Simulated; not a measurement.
# Si4Hf3GaPt4, r2SCAN: a self-consistent calculation at fixed positions

Program: an electronic-structure code (development build), plane waves with its own PAW datasets. The cell is a crystal's, with a point defect. It was generated, and needn't be a real material.

## Input

Lengths are in Å, energies in eV and positions fractional. Keys for the starting density, mixing and convergence are left out.

```yaml
crystal:
  lattice:
    - [6.572354, -0.052455, 0.081548]
    - [-0.031101, 3.918364, 0.103856]
    - [0.093464, 0.200757, 7.426572]
  atoms:
    - { symbol: Si, position: [0.752101, 0.247529, 0.598054] }
    - { symbol: Si, position: [0.748564, 0.730395, 0.12297] }
    - { symbol: Si, position: [0.264312, 0.332938, 0.860362] }
    - { symbol: Si, position: [0.239738, 0.742142, 0.398391] }
    - { symbol: Hf, position: [0.06199, 0.295085, 0.160566] }
    - { symbol: Hf, position: [0.474609, 0.769234, 0.697013] }
    - { symbol: Hf, position: [0.515245, 0.275774, 0.313636] }
    - { symbol: Ga, position: [0.955861, 0.682739, 0.809836] }
    - { symbol: Pt, position: [0.188685, 0.197469, 0.577383] }
    - { symbol: Pt, position: [0.345055, 0.77398, 0.067754] }
    - { symbol: Pt, position: [0.649544, 0.282585, 0.952224] }
    - { symbol: Pt, position: [0.83692, 0.736249, 0.422101] }
kpoints:
  mp_grid: { grid: [3, 5, 3], shift: [0.0, 0.5, 0.5] }
magnetization:
  spin_polarized: false
scf:
  occupations: { method: fermi_dirac }
  lower_state_search: "off"
hamiltonian:
  pseudopotentials: { kind: paw }
  xc: r2scan
basis:
  ecutwfc: 500
```

## Result

- Free energy: -103701.0201 eV per cell, -8641.7517 eV per atom (its zero depends on the PAW datasets)
- Energy extrapolated to zero smearing: -103700.9500 eV per cell
- Valence electrons: 179
- k-points at the start of the run: 23
- Spin: not polarised

Electrons near each atom are the smooth valence density's integral over a sphere (radii in Å: Si 1.40, Hf 1.40, Ga 1.40, Pt 1.40). The spheres may overlap, only waves up to 11 Å⁻¹ are summed, and the values aren't ionic charges.

| Atom | Electrons |
|---|---|
| Si 1 | 3.78 |
| Si 2 | 4.02 |
| Si 3 | 4.20 |
| Si 4 | 4.00 |
| Hf 5 | 24.06 |
| Hf 6 | 24.19 |
| Hf 7 | 24.12 |
| Ga 8 | 12.00 |
| Pt 9 | 17.43 |
| Pt 10 | 17.34 |
| Pt 11 | 17.32 |
| Pt 12 | 17.34 |

Long-wave Fourier components of the smooth valence density, as its integral over the cell times exp(-iG·r), in electrons:

| h k l | d, Å | Re | Im |
|---|---|---|---|
| 0 0 1 | 7.417 | 0.82 | -10.3 |
| 1 0 0 | 6.570 | -17.8 | -8.69 |
| 1 0 1 | 4.982 | 2.42 | -9.67 |
| 1 0 -1 | 4.857 | 2.70 | 6.33 |
| 0 1 0 | 3.914 | -9.55 | -8.83 |
| 0 0 2 | 3.708 | -10.6 | -11.2 |
| 0 1 1 | 3.541 | -43.1 | 0.22 |
| 1 -1 0 | 3.388 | -0.71 | -1.37 |
| 0 1 -1 | 3.387 | 27.1 | -12.1 |
| 1 1 0 | 3.338 | -12.1 | -12.7 |
| 2 0 0 | 3.285 | 29.4 | -3.61 |
| 1 0 2 | 3.265 | -26.9 | -5.02 |
| 1 0 -2 | 3.195 | 44.1 | 11.7 |
| 1 -1 -1 | 3.121 | -20.7 | 15.1 |

This state isn't known to be the ground state.
